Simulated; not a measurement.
# HgS4Ti, r2SCAN: a self-consistent calculation at fixed positions

Program: an electronic-structure code (development build), plane waves with its own PAW datasets. The cell is a known structure type with other elements put in, at an estimated volume. It was generated, and needn't be a real material.

## Input

Lengths are in Å, energies in eV and positions fractional. Keys for the starting density, mixing and convergence are left out.

```yaml
crystal:
  lattice:
    - [0.0, 0.0, 4.21505221]
    - [5.58762123, -5.58762123, 2.10752611]
    - [5.58762123, 5.58762123, -2.10752611]
  atoms:
    - { symbol: Hg, position: [0.0, 0.0, 0.0] }
    - { symbol: S, position: [0.424, 0.014, 0.282] }
    - { symbol: S, position: [0.562, 0.282, 0.986] }
    - { symbol: S, position: [0.156, 0.986, 0.718] }
    - { symbol: S, position: [0.858, 0.718, 0.014] }
    - { symbol: Ti, position: [0.75, 0.5, 0.5] }
kpoints:
  mp_grid: { grid: [5, 3, 3], shift: [0.0, 0.0, 0.0] }
magnetization:
  spin_polarized: false
scf:
  occupations: { method: fermi_dirac }
  lower_state_search: "off"
hamiltonian:
  pseudopotentials: { kind: paw }
  xc: r2scan
total_charge: 2
basis:
  ecutwfc: 500
```

## Result

- Free energy: -19944.4998 eV per cell, -3324.0833 eV per atom (its zero depends on the PAW datasets)
- Energy extrapolated to zero smearing: -19944.1596 eV per cell
- Valence electrons: 54
- k-points at the start of the run: 23
- Spin: not polarised

Electrons near each atom are the smooth valence density's integral over a sphere (radii in Å: Hg 1.40, S 1.32, Ti 1.40). The spheres may overlap, only waves up to 11 Å⁻¹ are summed, and the values aren't ionic charges.

| Atom | Electrons |
|---|---|
| Hg 1 | 18.46 |
| S 2 | 4.73 |
| S 3 | 4.73 |
| S 4 | 4.73 |
| S 5 | 4.73 |
| Ti 6 | 10.01 |

Long-wave Fourier components of the smooth valence density, as its integral over the cell times exp(-iG·r), in electrons:

| h k l | d, Å | Re | Im |
|---|---|---|---|
| 0 0 1 | 7.902 | 16.4 | 0.00 |
| 0 1 0 | 7.902 | 16.4 | 0.00 |
| 0 1 1 | 5.588 | 22.8 | 0.00 |
| 0 1 -1 | 5.588 | 22.8 | 0.00 |
| 0 0 2 | 3.951 | 23.7 | 0.00 |
| 0 2 0 | 3.951 | 23.7 | 0.00 |
| 1 0 0 | 3.944 | 12.6 | 7.77 |
| 1 0 -1 | 3.944 | 12.6 | -7.77 |
| 1 1 0 | 3.944 | 12.6 | -7.77 |
| 1 1 -1 | 3.944 | 12.6 | 7.77 |
| 0 1 2 | 3.534 | 0.15 | 0.00 |
| 0 2 -1 | 3.534 | 0.15 | 0.00 |
| 0 1 -2 | 3.534 | -2.35 | 0.00 |
| 0 2 1 | 3.534 | -2.35 | 0.00 |

This state isn't known to be the ground state.
